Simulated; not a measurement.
# Al18N17, r2SCAN: a self-consistent calculation at fixed positions

Program: an electronic-structure code (development build), plane waves with its own PAW datasets. The cell is a crystal's, with a point defect. It was generated, and needn't be a real material.

## Input

Lengths are in Å, energies in eV and positions fractional. Keys for the starting density, mixing and convergence are left out.

```yaml
crystal:
  lattice:
    - [9.4050492, 0.0, 0.0]
    - [-4.7025246, 8.14501153, 0.0]
    - [0.0, 0.0, 5.06305149]
  atoms:
    - { symbol: Al, position: [0.111111111, 0.888888889, 0.0] }
    - { symbol: Al, position: [0.111111111, 0.222222222, 0.0] }
    - { symbol: Al, position: [0.123912452, 0.561956226, 0.00697033], spin: 0.25 }
    - { symbol: Al, position: [0.444444444, 0.888888889, 0.0] }
    - { symbol: Al, position: [0.444444444, 0.222222222, 0.0] }
    - { symbol: Al, position: [0.444444444, 0.555555556, 0.0] }
    - { symbol: Al, position: [0.777777778, 0.888888889, 0.0] }
    - { symbol: Al, position: [0.771377107, 0.209420881, 0.00697033], spin: 0.25 }
    - { symbol: Al, position: [0.771377107, 0.561956226, 0.00697033], spin: 0.25 }
    - { symbol: Al, position: [0.222222222, 0.777777778, 0.5] }
    - { symbol: Al, position: [0.222222222, 0.111111111, 0.5] }
    - { symbol: Al, position: [0.222222222, 0.444444444, 0.5] }
    - { symbol: Al, position: [0.555555556, 0.777777778, 0.5] }
    - { symbol: Al, position: [0.555555556, 0.111111111, 0.5] }
    - { symbol: Al, position: [0.555555556, 0.444444444, 0.5] }
    - { symbol: Al, position: [0.888888889, 0.777777778, 0.5] }
    - { symbol: Al, position: [0.888888889, 0.111111111, 0.5] }
    - { symbol: Al, position: [0.888888889, 0.444444444, 0.478258638], spin: 0.25 }
    - { symbol: "N", position: [0.111111111, 0.888888889, 0.379] }
    - { symbol: "N", position: [0.111111111, 0.222222222, 0.379] }
    - { symbol: "N", position: [0.111111111, 0.555555556, 0.379] }
    - { symbol: "N", position: [0.444444444, 0.888888889, 0.379] }
    - { symbol: "N", position: [0.444444444, 0.222222222, 0.379] }
    - { symbol: "N", position: [0.444444444, 0.555555556, 0.379] }
    - { symbol: "N", position: [0.777777778, 0.888888889, 0.379] }
    - { symbol: "N", position: [0.777777778, 0.222222222, 0.379] }
    - { symbol: "N", position: [0.777777778, 0.555555556, 0.379] }
    - { symbol: "N", position: [0.222222222, 0.777777778, 0.879] }
    - { symbol: "N", position: [0.222222222, 0.111111111, 0.879] }
    - { symbol: "N", position: [0.222222222, 0.444444444, 0.879] }
    - { symbol: "N", position: [0.555555556, 0.777777778, 0.879] }
    - { symbol: "N", position: [0.555555556, 0.111111111, 0.879] }
    - { symbol: "N", position: [0.555555556, 0.444444444, 0.879] }
    - { symbol: "N", position: [0.888888889, 0.777777778, 0.879] }
    - { symbol: "N", position: [0.888888889, 0.111111111, 0.879] }
kpoints:
  mp_grid: { grid: [3, 3, 4], shift: [0.0, 0.0, 0.5] }
magnetization:
  spin_polarized: true
scf:
  occupations: { method: fermi_dirac, width: 0.0238 }
hamiltonian:
  pseudopotentials: { kind: paw }
  xc: r2scan
basis:
  ecutwfc: 500
```

## Result

- Free energy: -16320.5703 eV per cell, -466.3020 eV per atom (its zero depends on the PAW datasets)
- Energy extrapolated to zero smearing: -16320.5695 eV per cell
- Valence electrons: 139
- k-points at the start of the run: 8
- Spin: collinear
- Total spin moment of the cell: about -1.0 μB

Electrons near each atom are the smooth valence density's integral over a sphere (radii in Å: Al 1.40, N 1.02). The spheres may overlap, only waves up to 11 Å⁻¹ are summed, and the values aren't ionic charges. The spin moments are the program's own, from other spheres that don't overlap.

| Atom | Electrons | Spin moment, μB |
|---|---|---|
| Al 1 | 3.27 | 0.00 |
| Al 2 | 3.27 | 0.00 |
| Al 3 | 3.04 | -0.01 |
| Al 4 | 3.28 | 0.00 |
| Al 5 | 3.27 | 0.00 |
| Al 6 | 3.28 | 0.00 |
| Al 7 | 3.28 | 0.00 |
| Al 8 | 3.04 | -0.01 |
| Al 9 | 3.04 | -0.01 |
| Al 10 | 3.27 | 0.00 |
| Al 11 | 3.28 | 0.00 |
| Al 12 | 3.27 | 0.00 |
| Al 13 | 3.27 | 0.00 |
| Al 14 | 3.27 | 0.00 |
| Al 15 | 3.27 | 0.00 |
| Al 16 | 3.27 | 0.00 |
| Al 17 | 3.27 | 0.00 |
| Al 18 | 3.10 | -0.05 |
| N 19 | 5.18 | 0.00 |
| N 20 | 5.18 | 0.00 |
| N 21 | 5.19 | -0.04 |
| N 22 | 5.18 | 0.00 |
| N 23 | 5.18 | 0.00 |
| N 24 | 5.18 | 0.00 |
| N 25 | 5.18 | 0.00 |
| N 26 | 5.19 | -0.04 |
| N 27 | 5.19 | -0.04 |
| N 28 | 5.19 | 0.00 |
| N 29 | 5.18 | 0.00 |
| N 30 | 5.19 | 0.00 |
| N 31 | 5.18 | 0.00 |
| N 32 | 5.19 | 0.00 |
| N 33 | 5.19 | 0.00 |
| N 34 | 5.19 | 0.00 |
| N 35 | 5.19 | 0.00 |

Long-wave Fourier components of the smooth valence density, as its integral over the cell times exp(-iG·r), in electrons:

| h k l | d, Å | Re | Im |
|---|---|---|---|
| 0 1 0 | 8.145 | 4.66 | 1.82 |
| 1 0 0 | 8.145 | -3.91 | -3.13 |
| 1 -1 0 | 8.145 | 4.66 | 1.82 |
| 0 0 1 | 5.063 | -3.29 | -3.55 |
| 1 1 0 | 4.702 | 2.26 | 3.91 |
| 1 -2 0 | 4.702 | -4.52 | 0.00 |
| 2 -1 0 | 4.702 | 2.26 | 3.91 |
| 0 1 1 | 4.300 | 1.95 | 4.14 |
| 0 1 -1 | 4.300 | 4.08 | -1.83 |
| 1 0 1 | 4.300 | -0.45 | -4.45 |
| 1 0 -1 | 4.300 | -4.56 | 0.38 |
| 1 -1 1 | 4.300 | 1.95 | 4.14 |
| 1 -1 -1 | 4.300 | 4.08 | -1.83 |
| 0 2 0 | 4.072 | -3.15 | -2.90 |

This state isn't known to be the ground state.
